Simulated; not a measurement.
# NaAu2, PBE: a self-consistent calculation at fixed positions

Program: an electronic-structure code (development build), plane waves with its own PAW datasets. The cell is a known structure type with other elements put in, then strained and with its atoms displaced. It was generated, and needn't be a real material.

## Input

Lengths are in Å, energies in eV and positions fractional. Keys for the starting density, mixing and convergence are left out.

```yaml
crystal:
  lattice:
    - [-3.7e-05, 3.614918, 6.8e-05]
    - [3.614891, -3.7e-05, -0.000133]
    - [1.807589, 1.807357, -4.402542]
  atoms:
    - { symbol: Na, position: [0.127255, 0.940692, 0.029518] }
    - { symbol: Au, position: [0.372081, 0.354981, 0.395544] }
    - { symbol: Au, position: [0.704936, 0.734633, 0.650912] }
kpoints:
  mp_grid: { grid: [5, 5, 4], shift: [0.0, 0.0, 0.0] }
magnetization:
  spin_polarized: false
scf:
  occupations: { method: fermi_dirac }
  lower_state_search: "off"
hamiltonian:
  pseudopotentials: { kind: paw }
  xc: pbe
basis:
  ecutwfc: 420
```

## Result

- Free energy: -27785.0972 eV per cell, -9261.6991 eV per atom (its zero depends on the PAW datasets)
- Energy extrapolated to zero smearing: -27785.0842 eV per cell
- Valence electrons: 47
- k-points at the start of the run: 51
- Spin: not polarised

Electrons near each atom are the smooth valence density's integral over a sphere (radii in Å: Na 1.40, Au 1.40). The spheres may overlap, only waves up to 11 Å⁻¹ are summed, and the values aren't ionic charges.

| Atom | Electrons |
|---|---|
| Na 1 | 8.56 |
| Au 2 | 17.85 |
| Au 3 | 17.85 |

Long-wave Fourier components of the smooth valence density, as its integral over the cell times exp(-iG·r), in electrons:

| h k l | d, Å | Re | Im |
|---|---|---|---|
| 0 0 1 | 4.402 | -13.2 | 1.64 |
| 0 1 1 | 3.344 | -2.77 | 5.67 |
| 1 0 0 | 3.344 | -7.63 | -1.91 |
| 1 0 1 | 3.344 | -2.65 | -3.15 |
| 0 1 0 | 3.344 | -2.61 | 5.16 |
| 1 -1 0 | 2.556 | 22.1 | -4.90 |
| 1 1 1 | 2.556 | 20.6 | -15.9 |
| 0 1 2 | 2.279 | 19.4 | -8.80 |
| 1 0 -1 | 2.279 | 21.4 | -4.93 |
| 1 0 2 | 2.279 | 15.3 | -13.1 |
| 0 1 -1 | 2.279 | 20.7 | 0.91 |
| 1 -1 -1 | 2.211 | -6.30 | -6.53 |
| 1 1 2 | 2.211 | -4.67 | 5.11 |
| 1 1 0 | 2.211 | -3.66 | 2.74 |

This state isn't known to be the ground state.
